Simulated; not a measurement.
# Ba4Cd2P4, PBE: a self-consistent calculation at fixed positions

Program: an electronic-structure code (development build), plane waves with its own PAW datasets. The cell is a known structure type with other elements put in, at an estimated volume. It was generated, and needn't be a real material.

## Input

Lengths are in Å, energies in eV and positions fractional. Keys for the starting density, mixing and convergence are left out.

```yaml
crystal:
  lattice:
    - [0.0, 0.0, 6.491434]
    - [6.868618, 0.0, 0.0]
    - [3.434309, 6.663251, -3.245717]
  atoms:
    - { symbol: Ba, position: [0.3597, 0.83148, 0.7194] }
    - { symbol: Ba, position: [0.6403, 0.16852, 0.2806] }
    - { symbol: Ba, position: [0.1403, 0.55088, 0.2806] }
    - { symbol: Ba, position: [0.8597, 0.44912, 0.7194] }
    - { symbol: Cd, position: [0.25, 0.0, 0.0] }
    - { symbol: Cd, position: [0.75, 0.0, 0.0] }
    - { symbol: P, position: [0.10649, 0.09359, 0.21298] }
    - { symbol: P, position: [0.89351, 0.90641, 0.78702] }
    - { symbol: P, position: [0.39351, 0.30657, 0.78702] }
    - { symbol: P, position: [0.60649, 0.69343, 0.21298] }
kpoints:
  mp_grid: { grid: [3, 3, 3], shift: [0.0, 0.0, 0.5] }
magnetization:
  spin_polarized: false
scf:
  occupations: { method: cold, width: 0.0259 }
  lower_state_search: "off"
hamiltonian:
  pseudopotentials: { kind: paw }
  xc: pbe
basis:
  ecutwfc: 420
```

## Result

- Free energy: -43337.8957 eV per cell, -4333.7896 eV per atom (its zero depends on the PAW datasets)
- Energy extrapolated to zero smearing: -43337.8957 eV per cell
- Valence electrons: 100
- k-points at the start of the run: 8
- Spin: not polarised

Electrons near each atom are the smooth valence density's integral over a sphere (radii in Å: Ba 1.40, Cd 1.40, P 1.39). The spheres may overlap, only waves up to 11 Å⁻¹ are summed, and the values aren't ionic charges.

| Atom | Electrons |
|---|---|
| Ba 1 | 7.37 |
| Ba 2 | 7.37 |
| Ba 3 | 7.37 |
| Ba 4 | 7.37 |
| Cd 5 | 19.02 |
| Cd 6 | 19.02 |
| P 7 | 4.49 |
| P 8 | 4.49 |
| P 9 | 4.49 |
| P 10 | 4.49 |

Long-wave Fourier components of the smooth valence density, as its integral over the cell times exp(-iG·r), in electrons:

| h k l | d, Å | Re | Im |
|---|---|---|---|
| 0 0 1 | 6.663 | 34.6 | 0.00 |
| 0 1 0 | 6.105 | 33.1 | 0.00 |
| 0 1 1 | 6.105 | 33.1 | 0.00 |
| 1 1 1 | 3.850 | 7.57 | 0.00 |
| 1 -1 0 | 3.850 | -7.57 | 0.00 |
| 1 1 -1 | 3.850 | -7.57 | 0.00 |
| 1 -1 -2 | 3.850 | 7.57 | 0.00 |
| 0 1 2 | 3.730 | 34.8 | 0.00 |
| 0 1 -1 | 3.730 | 34.8 | 0.00 |
| 0 2 1 | 3.434 | 8.55 | 0.00 |
| 0 0 2 | 3.332 | 5.32 | 0.00 |
| 2 0 -1 | 3.246 | -3.72 | 0.00 |
| 0 2 0 | 3.053 | 27.7 | 0.00 |
| 0 2 2 | 3.053 | 27.7 | 0.00 |

This state isn't known to be the ground state.
